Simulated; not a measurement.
# Ir3B2Ce, PBE: a self-consistent calculation at fixed positions

Program: an electronic-structure code (development build), plane waves with its own PAW datasets. The cell is disordered. It was generated, and needn't be a real material.

## Input

Lengths are in Å, energies in eV and positions fractional. Keys for the starting density, mixing and convergence are left out.

```yaml
crystal:
  lattice:
    - [4.220397, 0.338274, -0.084864]
    - [1.426528, 4.767714, -0.632635]
    - [-0.309418, 0.264152, 4.584]
  atoms:
    - { symbol: Ir, position: [0.967727, 0.013739, 0.463211] }
    - { symbol: Ir, position: [0.229669, 0.560159, 0.151306] }
    - { symbol: Ir, position: [0.910134, 0.234641, 0.982559] }
    - { symbol: B, position: [0.920547, 0.458219, 0.446467] }
    - { symbol: B, position: [0.424266, 0.136056, 0.32133] }
    - { symbol: Ce, position: [0.582847, 0.823447, 0.832275] }
kpoints:
  mp_grid: { grid: [5, 4, 4], shift: [0.5, 0.0, 0.5] }
magnetization:
  spin_polarized: false
scf:
  occupations: { method: fermi_dirac }
  lower_state_search: "off"
hamiltonian:
  pseudopotentials: { kind: paw }
  xc: pbe
basis:
  ecutwfc: 420
```

## Result

- Free energy: -42691.5002 eV per cell, -7115.2500 eV per atom (its zero depends on the PAW datasets)
- Energy extrapolated to zero smearing: -42691.4055 eV per cell
- Valence electrons: 69
- k-points at the start of the run: 40
- Spin: not polarised

Electrons near each atom are the smooth valence density's integral over a sphere (radii in Å: Ir 1.40, B 1.15, Ce 1.40). The spheres may overlap, only waves up to 11 Å⁻¹ are summed, and the values aren't ionic charges.

| Atom | Electrons |
|---|---|
| Ir 1 | 16.36 |
| Ir 2 | 16.22 |
| Ir 3 | 16.27 |
| B 4 | 2.75 |
| B 5 | 2.76 |
| Ce 6 | 9.64 |

Long-wave Fourier components of the smooth valence density, as its integral over the cell times exp(-iG·r), in electrons:

| h k l | d, Å | Re | Im |
|---|---|---|---|
| 0 1 0 | 4.667 | 5.01 | -4.72 |
| 0 0 1 | 4.577 | 8.92 | -8.27 |
| 1 0 0 | 3.942 | 18.2 | 0.28 |
| 1 1 0 | 3.741 | 13.8 | -0.51 |
| 0 1 -1 | 3.379 | -12.2 | -12.0 |
| 0 1 1 | 3.166 | -13.6 | 2.95 |
| 1 0 -1 | 3.069 | 7.78 | 3.61 |
| 1 1 -1 | 3.055 | -14.2 | 1.57 |
| 1 0 1 | 2.911 | -12.8 | -6.43 |
| 1 1 1 | 2.761 | 7.90 | -8.46 |
| 1 -1 0 | 2.590 | -0.82 | 19.4 |
| 1 2 0 | 2.423 | -1.89 | -12.8 |
| 0 2 0 | 2.333 | 4.44 | -6.05 |
| 0 0 2 | 2.288 | 9.84 | 1.08 |

This state isn't known to be the ground state.
